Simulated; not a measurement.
# Fe6Sn2, a composed functional: a self-consistent calculation at fixed positions

Program: an electronic-structure code (development build), plane waves with its own PAW datasets. The cell is a known structure type with other elements put in, at an estimated volume. It was generated, and needn't be a real material.

## Input

Lengths are in Å, energies in eV and positions fractional. Keys for the starting density, mixing and convergence are left out.

```yaml
crystal:
  lattice:
    - [5.33587851, 0.0, 0.0]
    - [0.0, 4.19872358, 0.0]
    - [0.0, 0.0, 4.6069334]
  atoms:
    - { symbol: Fe, position: [0.0, 0.5, 0.667] }
    - { symbol: Fe, position: [0.5, 0.0, 0.333] }
    - { symbol: Sn, position: [0.0, 0.0, 0.333] }
    - { symbol: Sn, position: [0.5, 0.5, 0.667] }
    - { symbol: Fe, position: [0.25, 0.0, 0.833] }
    - { symbol: Fe, position: [0.75, 0.0, 0.833] }
    - { symbol: Fe, position: [0.75, 0.5, 0.167] }
    - { symbol: Fe, position: [0.25, 0.5, 0.167] }
kpoints:
  mp_grid: { grid: [4, 4, 4], shift: [0.5, 0.5, 0.0] }
magnetization:
  spin_polarized: false
scf:
  occupations: { method: fermi_dirac }
  lower_state_search: "off"
hamiltonian:
  pseudopotentials: { kind: paw }
  xc: { exchange: { rpw86: 0.46, slater: 0.54 }, correlation: lyp }
basis:
  ecutwfc: 420
```

## Result

- Free energy: -38535.1120 eV per cell, -4816.8890 eV per atom (its zero depends on the PAW datasets)
- Energy extrapolated to zero smearing: -38534.8326 eV per cell
- Valence electrons: 124
- k-points at the start of the run: 12
- Spin: not polarised

Electrons near each atom are the smooth valence density's integral over a sphere (radii in Å: Fe 1.40, Sn 1.40). The spheres may overlap, only waves up to 11 Å⁻¹ are summed, and the values aren't ionic charges.

| Atom | Electrons |
|---|---|
| Fe 1 | 15.96 |
| Fe 2 | 15.96 |
| Sn 3 | 12.79 |
| Sn 4 | 12.79 |
| Fe 5 | 15.96 |
| Fe 6 | 15.96 |
| Fe 7 | 15.96 |
| Fe 8 | 15.96 |

Long-wave Fourier components of the smooth valence density, as the integral over the cell of the density times exp(-iG·r), in electrons:

| h k l | d, Å | Re | Im |
|---|---|---|---|
| 0 0 1 | 4.607 | 2.94 | 0.00 |
| 1 0 1 | 3.487 | 0.00 | 5.59 |
| 1 0 -1 | 3.487 | 0.00 | -5.59 |
| 1 1 0 | 3.300 | -6.54 | 0.00 |
| 1 -1 0 | 3.300 | -6.54 | 0.00 |
| 0 1 1 | 3.103 | 0.00 | 5.73 |
| 0 1 -1 | 3.103 | 0.00 | -5.73 |
| 1 1 1 | 2.683 | 3.32 | 0.00 |
| 1 1 -1 | 2.683 | 3.32 | 0.00 |
| 1 -1 1 | 2.683 | 3.32 | 0.00 |
| 1 -1 -1 | 2.683 | 3.32 | 0.00 |
| 2 0 0 | 2.668 | -6.63 | 0.00 |
| 2 0 1 | 2.309 | -34.7 | 0.00 |
| 2 0 -1 | 2.309 | -34.7 | 0.00 |

This state isn't known to be the ground state. Spin polarisation was switched off, and a magnetic state may lie much lower.
